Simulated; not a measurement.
# P8La6, r2SCAN: a self-consistent calculation at fixed positions

Program: an electronic-structure code (development build), plane waves with its own PAW datasets. The cell is a known structure type with other elements put in, then strained and with its atoms displaced. It was generated, and needn't be a real material.

## Input

Lengths are in Å, energies in eV and positions fractional. Keys for the starting density, mixing and convergence are left out.

```yaml
crystal:
  lattice:
    - [-7.309669, 0.01788, 2.888144]
    - [0.085816, -0.042103, 5.989606]
    - [-0.004024, 9.150241, 2.93172]
  atoms:
    - { symbol: P, position: [0.829472, 0.833836, 0.970318] }
    - { symbol: P, position: [0.235706, 0.637346, 0.0346] }
    - { symbol: P, position: [0.684771, 0.894456, 0.522117] }
    - { symbol: P, position: [0.290736, 0.08961, 0.515463] }
    - { symbol: P, position: [0.309669, 0.421251, 0.845006] }
    - { symbol: P, position: [0.6822, 0.61851, 0.157795] }
    - { symbol: P, position: [0.168232, 0.97497, 0.324] }
    - { symbol: P, position: [0.85248, 0.438758, 0.673305] }
    - { symbol: La, position: [0.995948, 0.248762, 0.004565] }
    - { symbol: La, position: [0.481701, 0.484795, 0.496715] }
    - { symbol: La, position: [0.485769, 0.182104, 0.147597] }
    - { symbol: La, position: [0.49465, 0.790336, 0.847352] }
    - { symbol: La, position: [0.986751, 0.857612, 0.688678] }
    - { symbol: La, position: [0.970093, 0.612958, 0.330974] }
kpoints:
  mp_grid: { grid: [3, 4, 2], shift: [0.0, 0.5, 0.5] }
magnetization:
  spin_polarized: false
scf:
  occupations: { method: fermi_dirac }
  lower_state_search: "off"
hamiltonian:
  pseudopotentials: { kind: paw }
  xc: r2scan
basis:
  ecutwfc: 500
```

## Result

- Free energy: -43676.8789 eV per cell, -3119.7771 eV per atom (its zero depends on the PAW datasets)
- Energy extrapolated to zero smearing: -43676.7428 eV per cell
- Valence electrons: 106
- k-points at the start of the run: 12
- Spin: not polarised

Electrons near each atom are the smooth valence density's integral over a sphere (radii in Å: P 1.39, La 1.40). The spheres may overlap, only waves up to 11 Å⁻¹ are summed, and the values aren't ionic charges.

| Atom | Electrons |
|---|---|
| P 1 | 4.50 |
| P 2 | 4.52 |
| P 3 | 4.35 |
| P 4 | 4.26 |
| P 5 | 4.47 |
| P 6 | 4.49 |
| P 7 | 4.33 |
| P 8 | 4.30 |
| La 9 | 8.10 |
| La 10 | 8.05 |
| La 11 | 8.17 |
| La 12 | 8.16 |
| La 13 | 8.17 |
| La 14 | 8.12 |

Long-wave Fourier components of the smooth valence density, as its integral over the cell times exp(-iG·r), in electrons:

| h k l | d, Å | Re | Im |
|---|---|---|---|
| 0 0 1 | 9.170 | 3.80 | 1.13 |
| 1 0 0 | 7.350 | 0.99 | -0.58 |
| 1 0 1 | 5.764 | -0.53 | 0.06 |
| 1 0 -1 | 5.707 | 1.83 | -1.56 |
| 0 1 0 | 5.382 | -3.73 | 9.37 |
| 0 1 1 | 5.332 | -6.12 | -1.64 |
| 1 1 0 | 5.272 | -5.63 | 1.93 |
| 1 1 1 | 5.247 | -0.44 | 3.09 |
| 0 0 2 | 4.585 | 6.85 | -0.94 |
| 0 1 -1 | 4.165 | 7.27 | -6.70 |
| 1 1 -1 | 4.103 | -5.18 | -8.83 |
| 0 1 2 | 4.096 | -10.5 | -11.0 |
| 1 1 2 | 4.067 | 8.35 | -5.11 |
| 1 0 2 | 3.908 | 0.91 | -0.49 |

This state isn't known to be the ground state.
